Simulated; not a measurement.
# Mg4Te8, r2SCAN with spin-orbit coupling: a self-consistent calculation at fixed positions

Program: an electronic-structure code (development build), plane waves with its own PAW datasets. The cell is strained, with displaced atoms. It was generated, and needn't be a real material.

## Input

Lengths are in Å, energies in eV and positions fractional. Keys for the starting density, mixing and convergence are left out.

```yaml
crystal:
  lattice:
    - [7.108609, -0.105778, 0.051358]
    - [-0.105778, 6.959562, 0.029512]
    - [0.051358, 0.029512, 7.07767]
  atoms:
    - { symbol: Mg, position: [0.999358, 0.979076, 0.000696] }
    - { symbol: Mg, position: [0.510518, 0.004623, 0.481547] }
    - { symbol: Mg, position: [0.528129, 0.480715, 0.003944] }
    - { symbol: Mg, position: [0.034655, 0.505321, 0.493485] }
    - { symbol: Te, position: [0.392114, 0.42087, 0.377173] }
    - { symbol: Te, position: [0.102853, 0.62157, 0.878412] }
    - { symbol: Te, position: [0.882749, 0.125614, 0.635503] }
    - { symbol: Te, position: [0.612189, 0.894853, 0.114105] }
    - { symbol: Te, position: [0.627933, 0.598272, 0.594675] }
    - { symbol: Te, position: [0.875615, 0.395441, 0.104478] }
    - { symbol: Te, position: [0.122222, 0.909577, 0.377134] }
    - { symbol: Te, position: [0.369249, 0.10797, 0.898174] }
kpoints:
  mp_grid: { grid: [3, 3, 3], shift: [0.0, 0.0, 0.0] }
magnetization:
  noncollinear: true
  spin_orbit: true
scf:
  occupations: { method: fermi_dirac }
hamiltonian:
  pseudopotentials: { kind: paw_fr }
  xc: r2scan
basis:
  ecutwfc: 500
```

## Result

- Free energy: -63580.3057 eV per cell, -5298.3588 eV per atom (its zero depends on the PAW datasets)
- Energy extrapolated to zero smearing: -63580.3040 eV per cell
- Valence electrons: 168
- k-points at the start of the run: 14
- Spin: spinor wavefunctions, with every site's spin moment under 0.01 μB

Electrons near each atom are the smooth valence density's integral over a sphere (radii in Å: Mg 1.40, Te 1.40). The spheres may overlap, only waves up to 11 Å⁻¹ are summed, and the values aren't ionic charges.

| Atom | Electrons |
|---|---|
| Mg 1 | 8.92 |
| Mg 2 | 8.76 |
| Mg 3 | 8.87 |
| Mg 4 | 8.83 |
| Te 5 | 14.27 |
| Te 6 | 14.18 |
| Te 7 | 14.09 |
| Te 8 | 14.17 |
| Te 9 | 14.21 |
| Te 10 | 14.19 |
| Te 11 | 14.13 |
| Te 12 | 14.14 |

Long-wave Fourier components of the smooth valence density, as its integral over the cell times exp(-iG·r), in electrons:

| h k l | d, Å | Re | Im |
|---|---|---|---|
| 1 0 0 | 7.106 | 0.73 | 1.53 |
| 0 0 1 | 7.077 | 2.21 | -2.56 |
| 0 1 0 | 6.957 | -1.33 | 0.12 |
| 1 0 1 | 5.051 | 0.61 | 8.20 |
| 1 -1 0 | 5.048 | -0.46 | -4.82 |
| 0 1 1 | 4.983 | 6.28 | -1.11 |
| 1 0 -1 | 4.978 | 3.71 | -4.33 |
| 0 1 -1 | 4.940 | 1.76 | -0.89 |
| 1 1 0 | 4.898 | 3.20 | -1.82 |
| 1 -1 1 | 4.117 | -8.46 | -9.22 |
| 1 -1 -1 | 4.102 | -9.46 | -5.26 |
| 1 1 1 | 4.058 | -10.4 | 0.05 |
| 1 1 -1 | 3.997 | -8.77 | 0.00 |
| 2 0 0 | 3.553 | 36.2 | -6.50 |

This state isn't known to be the ground state.
